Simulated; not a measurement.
# MnSnIr, a composed functional: a self-consistent calculation at fixed positions

Program: an electronic-structure code (development build), plane waves with its own PAW datasets. The cell matches entry 1522487 of the Crystallography Open Database, at 0.976 times its volume per atom.

## Input

Lengths are in Å, energies in eV and positions fractional. Keys for the starting density, mixing and convergence are left out.

```yaml
crystal:
  lattice:
    - [0.0, 3.066255, 3.066255]
    - [3.066255, 0.0, 3.066255]
    - [3.066255, 3.066255, 0.0]
  atoms:
    - { symbol: Mn, position: [0.0, 0.0, 0.0], spin: 4.5 }
    - { symbol: Sn, position: [0.25, 0.25, 0.25], spin: 0.0 }
    - { symbol: Ir, position: [0.5, 0.5, 0.5], spin: 1.0 }
kpoints:
  mp_grid: { grid: [3, 3, 3], shift: [0, 0, 0] }
magnetization:
  spin_polarized: true
scf:
  occupations: { method: fermi_dirac, width: 0.0186 }
hamiltonian:
  pseudopotentials: { kind: paw }
  xc: { preset: r2scan0, exx: 0.08 }
basis:
  ecutwfc: 500
```

## Result

The hybrid ran on the mesh above. Its free energy and density were then corrected to a 5×5×5 mesh, by adding the change that an r2SCAN run showed between the two meshes.

- Free energy: -21889.2317 eV per cell, -7296.4106 eV per atom (its zero depends on the PAW datasets)
- Valence electrons: 46
- k-points at the start of the run: 4
- Spin: collinear
- Total spin moment of the cell: about 4.2 μB

Electrons near each atom are the smooth valence density's integral over a sphere (radii in Å: Mn 1.40, Sn 1.40, Ir 1.40). The spheres may overlap, only waves up to 11 Å⁻¹ are summed, and the values aren't ionic charges. The spin moments are the program's own, from other spheres that don't overlap.

| Atom | Electrons | Spin moment, μB |
|---|---|---|
| Mn 1 | 14.11 | 4.15 |
| Sn 2 | 12.67 | -0.07 |
| Ir 3 | 16.00 | 0.26 |

Long-wave Fourier components of the smooth valence density, as its integral over the cell times exp(-iG·r), in electrons:

| h k l | d, Å | Re | Im |
|---|---|---|---|
| 0 0 1 | 3.541 | -0.27 | -9.23 |
| 0 1 0 | 3.541 | -0.27 | -9.23 |
| 1 0 0 | 3.541 | -0.27 | -9.23 |
| 1 1 1 | 3.541 | -0.27 | 9.23 |
| 0 1 1 | 3.066 | 12.3 | 0.00 |
| 1 0 1 | 3.066 | 12.3 | 0.00 |
| 1 1 0 | 3.066 | 12.3 | 0.00 |
| 0 1 -1 | 2.168 | 20.5 | 0.00 |
| 1 0 -1 | 2.168 | 20.5 | 0.00 |
| 1 1 2 | 2.168 | 20.5 | 0.00 |
| 1 2 1 | 2.168 | 20.5 | 0.00 |
| 1 -1 0 | 2.168 | 20.5 | 0.00 |
| 2 1 1 | 2.168 | 20.5 | 0.00 |
| 0 1 2 | 1.849 | 2.11 | 4.60 |

This state isn't known to be the ground state.
